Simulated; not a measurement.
# Pd4Sr2Cd8, a composed functional: a self-consistent calculation at fixed positions

Program: an electronic-structure code (development build), plane waves with its own PAW datasets. The cell is a known structure type with other elements put in, then strained and with its atoms displaced. It was generated, and needn't be a real material.

## Input

Lengths are in Å, energies in eV and positions fractional. Keys for the starting density, mixing and convergence are left out.

```yaml
crystal:
  lattice:
    - [8.299291, 0.04139, 0.017509]
    - [0.04139, 8.480923, -0.060041]
    - [0.009529, -0.032676, 4.619489]
  atoms:
    - { symbol: Pd, position: [0.280663, 0.29266, 0.008941] }
    - { symbol: Pd, position: [0.212601, 0.764022, 0.533897] }
    - { symbol: Pd, position: [0.716832, 0.712167, 0.08867] }
    - { symbol: Pd, position: [0.769973, 0.228582, 0.539086] }
    - { symbol: Sr, position: [0.000516, 0.986448, 0.988926] }
    - { symbol: Sr, position: [0.520365, 0.51052, 0.506259] }
    - { symbol: Cd, position: [0.841122, 0.399698, 0.007496] }
    - { symbol: Cd, position: [0.08346, 0.347861, 0.524318] }
    - { symbol: Cd, position: [0.141544, 0.581284, 0.00123] }
    - { symbol: Cd, position: [0.904199, 0.680501, 0.471415] }
    - { symbol: Cd, position: [0.322019, 0.119642, 0.539714] }
    - { symbol: Cd, position: [0.603387, 0.151718, 0.987189] }
    - { symbol: Cd, position: [0.661787, 0.905717, 0.474786] }
    - { symbol: Cd, position: [0.418595, 0.836994, 0.985043] }
kpoints:
  mp_grid: { grid: [2, 2, 4], shift: [0.0, 0.0, 0.0] }
magnetization:
  spin_polarized: false
scf:
  occupations: { method: methfessel_paxton, width: 0.0215 }
  lower_state_search: "off"
hamiltonian:
  pseudopotentials: { kind: paw }
  xc: { exchange: r2scan, correlation: pbe }
basis:
  ecutwfc: 500
```

## Result

- Free energy: -101197.4870 eV per cell, -7228.3919 eV per atom (its zero depends on the PAW datasets)
- Energy extrapolated to zero smearing: -101197.4869 eV per cell
- Valence electrons: 252
- k-points at the start of the run: 12
- Spin: not polarised

Electrons near each atom are the smooth valence density's integral over a sphere (radii in Å: Pd 1.40, Sr 1.40, Cd 1.40). The spheres may overlap, only waves up to 11 Å⁻¹ are summed, and the values aren't ionic charges.

| Atom | Electrons |
|---|---|
| Pd 1 | 17.30 |
| Pd 2 | 17.26 |
| Pd 3 | 17.52 |
| Pd 4 | 17.34 |
| Sr 5 | 7.96 |
| Sr 6 | 7.98 |
| Cd 7 | 18.79 |
| Cd 8 | 18.78 |
| Cd 9 | 18.78 |
| Cd 10 | 18.94 |
| Cd 11 | 18.75 |
| Cd 12 | 18.78 |
| Cd 13 | 18.86 |
| Cd 14 | 18.73 |

Long-wave Fourier components of the smooth valence density, as its integral over the cell times exp(-iG·r), in electrons:

| h k l | d, Å | Re | Im |
|---|---|---|---|
| 0 1 0 | 8.480 | -5.15 | -0.28 |
| 1 0 0 | 8.299 | 3.70 | 5.05 |
| 1 1 0 | 5.961 | -48.2 | 4.16 |
| 1 -1 0 | 5.902 | -41.7 | 3.12 |
| 0 0 1 | 4.619 | -0.48 | 1.83 |
| 0 2 0 | 4.240 | -48.9 | 2.08 |
| 2 0 0 | 4.149 | -41.3 | -8.53 |
| 0 1 -1 | 4.081 | -30.2 | -8.33 |
| 1 0 1 | 4.043 | -2.17 | -1.17 |
| 0 1 1 | 4.032 | -0.36 | 3.11 |
| 1 0 -1 | 4.029 | -32.1 | -0.36 |
| 1 2 0 | 3.791 | 1.73 | 2.66 |
| 1 -2 0 | 3.761 | 1.66 | -3.73 |
| 2 1 0 | 3.742 | 3.05 | 9.30 |

This state isn't known to be the ground state.
